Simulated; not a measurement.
# CuNMn3, LDA +U: a self-consistent calculation at fixed positions

Program: an electronic-structure code (development build), plane waves with its own PAW datasets. The cell is a known structure type with other elements put in, then strained and with its atoms displaced. It was generated, and needn't be a real material.

## Input

Lengths are in Å, energies in eV and positions fractional. Keys for the starting density, mixing and convergence are left out.

```yaml
crystal:
  lattice:
    - [3.879824, 0.005173, 0.006839]
    - [0.005173, 3.867452, -0.000143]
    - [0.006839, -0.000143, 3.880675]
  atoms:
    - { symbol: Cu, position: [0.030117, 0.986541, 0.976957], spin: 1.0 }
    - { symbol: "N", position: [0.50784, 0.505153, 0.491112] }
    - { symbol: Mn, position: [0.998294, 0.487479, 0.486238], spin: -4.5 }
    - { symbol: Mn, position: [0.522284, 0.007118, 0.498803], spin: 4.5 }
    - { symbol: Mn, position: [0.510012, 0.475622, 0.992011], spin: -4.5 }
kpoints:
  mp_grid: { grid: [5, 5, 5], shift: [0.5, 0.5, 0.0] }
magnetization:
  spin_polarized: true
scf:
  occupations: { method: fermi_dirac }
hamiltonian:
  pseudopotentials: { kind: paw }
  xc: lda
  hubbard:
    projectors: all-electron-ortho-atomic
    sites:
      - { species: Cu, l: d, u_eff: 6.31 }
      - { species: Mn, l: d, u_eff: 5.24 }
    double_counting: amf
basis:
  ecutwfc: 420
```

## Result

- Free energy: -18458.2728 eV per cell, -3691.6546 eV per atom (its zero depends on the PAW datasets)
- Energy extrapolated to zero smearing: -18458.2538 eV per cell
- Valence electrons: 69
- k-points at the start of the run: 63
- Spin: collinear
- Total spin moment of the cell: about -1.0 μB

Electrons near each atom are the smooth valence density's integral over a sphere (radii in Å: Cu 1.40, N 1.02, Mn 1.40). The spheres may overlap, only waves up to 11 Å⁻¹ are summed, and the values aren't ionic charges. The spin moments are the program's own, from other spheres that don't overlap.

| Atom | Electrons | Spin moment, μB |
|---|---|---|
| Cu 1 | 18.67 | -0.02 |
| N 2 | 5.26 | -0.10 |
| Mn 3 | 14.98 | -0.35 |
| Mn 4 | 14.89 | 0.14 |
| Mn 5 | 14.98 | -0.41 |

Long-wave Fourier components of the smooth valence density, as its integral over the cell times exp(-iG·r), in electrons:

| h k l | d, Å | Re | Im |
|---|---|---|---|
| 0 0 1 | 3.881 | 0.26 | 1.59 |
| 1 0 0 | 3.880 | 0.24 | -0.30 |
| 0 1 0 | 3.867 | 0.36 | -1.80 |
| 1 0 1 | 2.749 | 7.13 | -2.73 |
| 1 1 0 | 2.743 | 7.36 | 0.09 |
| 0 1 -1 | 2.740 | 7.30 | -1.70 |
| 0 1 1 | 2.739 | 6.96 | 3.23 |
| 1 0 -1 | 2.739 | 6.38 | -4.50 |
| 1 -1 0 | 2.735 | 6.53 | -4.32 |
| 1 1 1 | 2.242 | 34.6 | 1.73 |
| 1 -1 1 | 2.239 | 34.6 | -3.63 |
| 1 1 -1 | 2.237 | 34.3 | -3.93 |
| 1 -1 -1 | 2.233 | 33.3 | -9.15 |
| 0 0 2 | 1.940 | 34.3 | 5.47 |

A later search on this cell and these settings reached a state 4.6 meV per atom lower, so the state above isn't the ground state.
